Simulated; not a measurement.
# F6ZnPd, PBE: a self-consistent calculation at fixed positions

Program: an electronic-structure code (development build), plane waves with its own PAW datasets. The cell is a known structure type with other elements put in, then strained and with its atoms displaced. It was generated, and needn't be a real material.

## Input

Lengths are in Å, energies in eV and positions fractional. Keys for the starting density, mixing and convergence are left out.

```yaml
crystal:
  lattice:
    - [2.589279, 4.379968, 0.006798]
    - [-2.410763, 4.276902, -0.070332]
    - [0.010087, -2.91872, 4.68549]
  atoms:
    - { symbol: F, position: [0.204487, 0.628809, 0.77877] }
    - { symbol: F, position: [0.915647, 0.232891, 0.782954] }
    - { symbol: F, position: [0.615209, 0.870427, 0.725605] }
    - { symbol: F, position: [0.765042, 0.36934, 0.248852] }
    - { symbol: F, position: [0.101509, 0.737992, 0.210891] }
    - { symbol: F, position: [0.412801, 0.10459, 0.236596] }
    - { symbol: Zn, position: [0.499541, 0.472461, 0.547123] }
    - { symbol: Pd, position: [0.012586, 0.021716, 0.022714] }
kpoints:
  mp_grid: { grid: [4, 5, 4], shift: [0.0, 0.0, 0.5] }
magnetization:
  spin_polarized: false
scf:
  occupations: { method: cold, width: 0.0352 }
  lower_state_search: "off"
hamiltonian:
  pseudopotentials: { kind: paw }
  xc: pbe
basis:
  ecutwfc: 420
```

## Result

- Free energy: -15137.3945 eV per cell, -1892.1743 eV per atom (its zero depends on the PAW datasets)
- Energy extrapolated to zero smearing: -15137.3945 eV per cell
- Valence electrons: 72
- k-points at the start of the run: 40
- Spin: not polarised

Electrons near each atom are the smooth valence density's integral over a sphere (radii in Å: F 0.96, Zn 1.40, Pd 1.40). The spheres may overlap, only waves up to 11 Å⁻¹ are summed, and the values aren't ionic charges.

| Atom | Electrons |
|---|---|
| F 1 | 6.76 |
| F 2 | 6.78 |
| F 3 | 6.63 |
| F 4 | 6.73 |
| F 5 | 6.69 |
| F 6 | 6.68 |
| Zn 7 | 11.44 |
| Pd 8 | 18.40 |

Long-wave Fourier components of the smooth valence density, as its integral over the cell times exp(-iG·r), in electrons:

| h k l | d, Å | Re | Im |
|---|---|---|---|
| 0 0 1 | 4.662 | 8.40 | 0.73 |
| 1 0 0 | 4.226 | 6.94 | -0.55 |
| 1 1 -1 | 4.150 | 6.47 | -3.29 |
| 0 1 0 | 4.029 | 4.93 | -2.72 |
| 1 0 -1 | 3.696 | 26.1 | -0.71 |
| 0 1 -1 | 3.688 | 24.9 | 3.74 |
| 1 1 0 | 3.654 | 23.2 | -0.09 |
| 1 0 1 | 2.765 | 18.8 | -4.65 |
| 1 1 -2 | 2.740 | 12.9 | 2.62 |
| 0 1 1 | 2.657 | 12.5 | -3.46 |
| 2 1 -1 | 2.543 | 6.67 | 2.29 |
| 1 -1 0 | 2.498 | 1.91 | -0.41 |
| 1 2 -1 | 2.454 | -0.78 | 1.69 |
| 0 1 -2 | 2.374 | -0.26 | -1.46 |

This state isn't known to be the ground state.
